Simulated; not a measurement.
# Sb4Se4I4, PBE: a self-consistent calculation at fixed positions

Program: an electronic-structure code (development build), plane waves with its own PAW datasets. The cell is a crystal's, with a point defect. It was generated, and needn't be a real material.

## Input

Lengths are in Å, energies in eV and positions fractional. Keys for the starting density, mixing and convergence are left out.

```yaml
crystal:
  lattice:
    - [8.565028, -0.001259, 0.000514]
    - [-0.000597, 4.0649, -0.004068]
    - [0.000615, -0.010262, 10.235155]
  atoms:
    - { symbol: Sb, position: [0.117633, 0.250232, 0.126784] }
    - { symbol: Sb, position: [0.386078, 0.742268, 0.626563] }
    - { symbol: Se, position: [0.6155, 0.253768, 0.374645] }
    - { symbol: Sb, position: [0.882137, 0.757647, 0.865439] }
    - { symbol: Se, position: [0.83474, 0.245487, 0.0452] }
    - { symbol: Sb, position: [0.66651, 0.741357, 0.544772] }
    - { symbol: Se, position: [0.338749, 0.256551, 0.454545] }
    - { symbol: Se, position: [0.1659, 0.746234, 0.951866] }
    - { symbol: I, position: [0.520809, 0.265861, 0.828831] }
    - { symbol: I, position: [0.983336, 0.744667, 0.321998] }
    - { symbol: I, position: [0.016766, 0.255019, 0.673576] }
    - { symbol: I, position: [0.487788, 0.756572, 0.174048] }
kpoints:
  mp_grid: { grid: [2, 5, 2], shift: [0.0, 0.0, 0.5] }
magnetization:
  spin_polarized: true
scf:
  occupations: { method: cold, width: 0.0144 }
hamiltonian:
  pseudopotentials: { kind: paw }
  xc: pbe
total_charge: -1
basis:
  ecutwfc: 420
```

## Result

- Free energy: -77857.6624 eV per cell, -6488.1385 eV per atom (its zero depends on the PAW datasets)
- Energy extrapolated to zero smearing: -77857.6626 eV per cell
- Valence electrons: 193
- k-points at the start of the run: 10
- Spin: collinear, with every site's spin moment under 0.01 μB

Electrons near each atom are the smooth valence density's integral over a sphere (radii in Å: Sb 1.40, Se 1.40, I 1.40). The spheres may overlap, only waves up to 11 Å⁻¹ are summed, and the values aren't ionic charges.

| Atom | Electrons |
|---|---|
| Sb 1 | 13.01 |
| Sb 2 | 13.18 |
| Se 3 | 14.95 |
| Sb 4 | 13.02 |
| Se 5 | 15.05 |
| Sb 6 | 13.21 |
| Se 7 | 14.99 |
| Se 8 | 15.06 |
| I 9 | 15.11 |
| I 10 | 15.12 |
| I 11 | 15.13 |
| I 12 | 15.12 |

Long-wave Fourier components of the smooth valence density, as its integral over the cell times exp(-iG·r), in electrons:

| h k l | d, Å | Re | Im |
|---|---|---|---|
| 0 0 1 | 10.235 | 0.19 | -0.83 |
| 1 0 0 | 8.565 | -1.03 | 0.91 |
| 1 0 1 | 6.569 | 28.8 | 1.84 |
| 1 0 -1 | 6.568 | 27.2 | -1.16 |
| 0 0 2 | 5.118 | 10.4 | 2.69 |
| 1 0 2 | 4.393 | -13.1 | -4.25 |
| 1 0 -2 | 4.393 | 10.4 | 0.56 |
| 2 0 0 | 4.282 | 31.4 | -1.10 |
| 0 1 0 | 4.065 | -2.91 | -3.47 |
| 2 0 1 | 3.951 | -12.3 | -1.99 |
| 2 0 -1 | 3.950 | 9.06 | -0.79 |
| 0 1 -1 | 3.780 | 4.15 | 4.27 |
| 0 1 1 | 3.775 | -0.21 | 1.41 |
| 1 -1 0 | 3.673 | -1.41 | -1.65 |

A later search on this cell and these settings reached a state 1.2 meV per atom lower, so the state above isn't the ground state.
